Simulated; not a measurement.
# Ni3Sb, PBE: a self-consistent calculation at fixed positions

Program: an electronic-structure code (development build), plane waves with its own PAW datasets. The cell is a known structure type with other elements put in, then strained and with its atoms displaced. It was generated, and needn't be a real material.

## Input

Lengths are in Å, energies in eV and positions fractional. Keys for the starting density, mixing and convergence are left out.

```yaml
crystal:
  lattice:
    - [0.036762, 2.903681, 2.865455]
    - [3.010091, 0.076278, 2.825939]
    - [3.036516, 2.89059, 0.049853]
  atoms:
    - { symbol: Ni, position: [0.234079, 0.279563, 0.238073] }
    - { symbol: Ni, position: [0.749169, 0.734981, 0.768925] }
    - { symbol: Ni, position: [0.005159, 0.005221, 0.009057] }
    - { symbol: Sb, position: [0.533147, 0.427178, 0.521367] }
kpoints:
  mp_grid: { grid: [5, 6, 5], shift: [0.5, 0.5, 0.5] }
magnetization:
  spin_polarized: false
scf:
  occupations: { method: fermi_dirac }
  lower_state_search: "off"
hamiltonian:
  pseudopotentials: { kind: paw }
  xc: pbe
basis:
  ecutwfc: 420
```

## Result

- Free energy: -24003.3730 eV per cell, -6000.8432 eV per atom (its zero depends on the PAW datasets)
- Energy extrapolated to zero smearing: -24003.3311 eV per cell
- Valence electrons: 69
- k-points at the start of the run: 75
- Spin: not polarised

Electrons near each atom are the smooth valence density's integral over a sphere (radii in Å: Ni 1.38, Sb 1.40). The spheres may overlap, only waves up to 11 Å⁻¹ are summed, and the values aren't ionic charges.

| Atom | Electrons |
|---|---|
| Ni 1 | 18.14 |
| Ni 2 | 18.18 |
| Ni 3 | 17.95 |
| Sb 4 | 13.62 |

Long-wave Fourier components of the smooth valence density, as its integral over the cell times exp(-iG·r), in electrons:

| h k l | d, Å | Re | Im |
|---|---|---|---|
| 1 1 1 | 3.402 | 4.50 | -2.88 |
| 1 0 0 | 3.348 | 6.26 | 1.61 |
| 0 0 1 | 3.322 | 7.54 | 0.42 |
| 0 1 0 | 3.283 | 1.72 | -4.49 |
| 0 1 1 | 3.004 | -5.24 | 3.48 |
| 1 0 1 | 2.857 | -5.09 | -4.90 |
| 1 1 0 | 2.820 | -5.02 | 1.04 |
| 1 1 2 | 2.093 | 38.5 | -2.86 |
| 1 2 1 | 2.059 | 36.9 | 0.30 |
| 1 0 -1 | 2.053 | 38.0 | 1.42 |
| 1 -1 0 | 2.049 | 36.3 | -1.62 |
| 2 1 1 | 2.039 | 37.7 | -1.39 |
| 0 1 -1 | 1.976 | 35.3 | 2.96 |
| 1 2 2 | 1.810 | 3.99 | -4.17 |

This state isn't known to be the ground state.
